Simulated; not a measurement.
# Pb2Sb2O4Cl2, a composed functional: a self-consistent calculation at fixed positions

Program: an electronic-structure code (development build), plane waves with its own PAW datasets. The cell is disordered. It was generated, and needn't be a real material.

## Input

Lengths are in Å, energies in eV and positions fractional. Keys for the starting density, mixing and convergence are left out.

```yaml
crystal:
  lattice:
    - [6.692438, 0.208585, 0.606889]
    - [0.776843, 5.814724, 0.221458]
    - [0.469598, -0.017372, 5.236935]
  atoms:
    - { symbol: Pb, position: [0.107581, 0.923347, 0.162321] }
    - { symbol: Pb, position: [0.615494, 0.401708, 0.280603] }
    - { symbol: Sb, position: [0.989563, 0.227279, 0.677363] }
    - { symbol: Sb, position: [0.4821, 0.144823, 0.822179] }
    - { symbol: O, position: [0.088273, 0.683049, 0.612791] }
    - { symbol: O, position: [0.883741, 0.609842, 0.948159] }
    - { symbol: O, position: [0.645413, 0.901772, 0.190524] }
    - { symbol: O, position: [0.383592, 0.889267, 0.479471] }
    - { symbol: Cl, position: [0.187113, 0.417857, 0.202548] }
    - { symbol: Cl, position: [0.546009, 0.643501, 0.780723] }
kpoints:
  mp_grid: { grid: [3, 3, 4], shift: [0.0, 0.0, 0.5] }
magnetization:
  spin_polarized: false
scf:
  occupations: { method: fermi_dirac }
  lower_state_search: "off"
hamiltonian:
  pseudopotentials: { kind: paw }
  xc:
    exchange: { pbe: { weight: 1.0, kappa: 0.744, mu: 0.2357 } }
    correlation: pbe
basis:
  ecutwfc: 420
```

## Result

- Free energy: -41280.5911 eV per cell, -4128.0591 eV per atom (its zero depends on the PAW datasets)
- Energy extrapolated to zero smearing: -41280.4680 eV per cell
- Valence electrons: 96
- k-points at the start of the run: 18
- Spin: not polarised

Electrons near each atom are the smooth valence density's integral over a sphere (radii in Å: Pb 1.40, Sb 1.40, O 0.95, Cl 1.28). The spheres may overlap, only waves up to 11 Å⁻¹ are summed, and the values aren't ionic charges.

| Atom | Electrons |
|---|---|
| Pb 1 | 11.80 |
| Pb 2 | 11.79 |
| Sb 3 | 12.77 |
| Sb 4 | 12.77 |
| O 5 | 5.26 |
| O 6 | 5.28 |
| O 7 | 5.27 |
| O 8 | 5.29 |
| Cl 9 | 6.18 |
| Cl 10 | 6.13 |

Long-wave Fourier components of the smooth valence density, as its integral over the cell times exp(-iG·r), in electrons:

| h k l | d, Å | Re | Im |
|---|---|---|---|
| 1 0 0 | 6.529 | -1.62 | -2.51 |
| 0 1 0 | 5.788 | 3.91 | -6.42 |
| 0 0 1 | 5.173 | 3.85 | 1.45 |
| 1 1 0 | 4.724 | 2.10 | -6.46 |
| 1 0 1 | 4.448 | -1.79 | 5.60 |
| 1 -1 0 | 4.023 | -4.53 | -11.8 |
| 0 1 1 | 3.890 | 10.2 | 3.25 |
| 0 1 -1 | 3.825 | -6.78 | 0.03 |
| 1 1 1 | 3.759 | -3.85 | -4.04 |
| 1 0 -1 | 3.750 | -1.70 | 1.88 |
| 1 -1 1 | 3.333 | 0.16 | -16.6 |
| 1 1 -1 | 3.268 | -11.2 | 18.7 |
| 2 0 0 | 3.265 | 23.3 | -16.8 |
| 2 1 0 | 3.061 | 8.33 | -7.50 |

This state isn't known to be the ground state.
